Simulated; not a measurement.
# Nb4B8Co4, PBE: a self-consistent calculation at fixed positions

Program: an electronic-structure code (development build), plane waves with its own PAW datasets. The cell is strained, with displaced atoms. It was generated, and needn't be a real material.

## Input

Lengths are in Å, energies in eV and positions fractional. Keys for the starting density, mixing and convergence are left out.

```yaml
crystal:
  lattice:
    - [6.218653, -0.095198, -0.106684]
    - [-0.049147, 2.940763, -0.008826]
    - [-0.144694, -0.023187, 7.974581]
  atoms:
    - { symbol: Nb, position: [0.127644, 0.196568, 0.120167] }
    - { symbol: Nb, position: [0.37223, 0.727677, 0.619] }
    - { symbol: Nb, position: [0.62924, 0.285036, 0.360355] }
    - { symbol: Nb, position: [0.84661, 0.730408, 0.872824] }
    - { symbol: B, position: [0.194113, 0.300003, 0.83348] }
    - { symbol: B, position: [0.355412, 0.801312, 0.330132] }
    - { symbol: B, position: [0.654906, 0.265832, 0.683975] }
    - { symbol: B, position: [0.826277, 0.762212, 0.187241] }
    - { symbol: B, position: [0.243007, 0.235636, 0.366433] }
    - { symbol: B, position: [0.260688, 0.76468, 0.88576] }
    - { symbol: B, position: [0.733944, 0.212313, 0.084854] }
    - { symbol: B, position: [0.758009, 0.773581, 0.592576] }
    - { symbol: Co, position: [0.978607, 0.2207, 0.631945] }
    - { symbol: Co, position: [0.479504, 0.727433, 0.137792] }
    - { symbol: Co, position: [0.44696, 0.242806, 0.909125] }
    - { symbol: Co, position: [0.001286, 0.804917, 0.398399] }
kpoints:
  mp_grid: { grid: [3, 6, 3], shift: [0.0, 0.5, 0.0] }
magnetization:
  spin_polarized: false
scf:
  occupations: { method: fermi_dirac }
  lower_state_search: "off"
hamiltonian:
  pseudopotentials: { kind: paw }
  xc: pbe
basis:
  ecutwfc: 420
```

## Result

- Free energy: -39963.7967 eV per cell, -2497.7373 eV per atom (its zero depends on the PAW datasets)
- Energy extrapolated to zero smearing: -39963.6287 eV per cell
- Valence electrons: 144
- k-points at the start of the run: 27
- Spin: not polarised

Electrons near each atom are the smooth valence density's integral over a sphere (radii in Å: Nb 1.40, B 1.15, Co 1.39). The spheres may overlap, only waves up to 11 Å⁻¹ are summed, and the values aren't ionic charges.

| Atom | Electrons |
|---|---|
| Nb 1 | 11.92 |
| Nb 2 | 11.71 |
| Nb 3 | 11.95 |
| Nb 4 | 11.75 |
| B 5 | 4.21 |
| B 6 | 4.05 |
| B 7 | 3.43 |
| B 8 | 3.48 |
| B 9 | 3.70 |
| B 10 | 4.07 |
| B 11 | 3.41 |
| B 12 | 3.55 |
| Co 13 | 17.66 |
| Co 14 | 17.94 |
| Co 15 | 18.24 |
| Co 16 | 17.55 |

Long-wave Fourier components of the smooth valence density, as its integral over the cell times exp(-iG·r), in electrons:

| h k l | d, Å | Re | Im |
|---|---|---|---|
| 0 0 1 | 7.971 | 1.10 | -2.16 |
| 1 0 0 | 6.213 | -1.56 | -4.05 |
| 1 0 -1 | 4.987 | -23.2 | -11.3 |
| 1 0 1 | 4.818 | -24.4 | -0.50 |
| 0 0 2 | 3.985 | 2.78 | -0.79 |
| 1 0 -2 | 3.410 | 8.49 | -2.90 |
| 1 0 2 | 3.302 | -6.93 | -2.55 |
| 2 0 0 | 3.107 | 35.6 | 14.4 |
| 0 1 0 | 2.940 | 5.18 | -0.23 |
| 2 0 -1 | 2.930 | 15.0 | 9.31 |
| 2 0 1 | 2.860 | -22.8 | 0.97 |
| 0 1 -1 | 2.764 | -18.6 | -2.89 |
| 0 1 1 | 2.752 | 12.2 | -6.38 |
| 1 -1 0 | 2.691 | 11.0 | -0.41 |

This state isn't known to be the ground state.
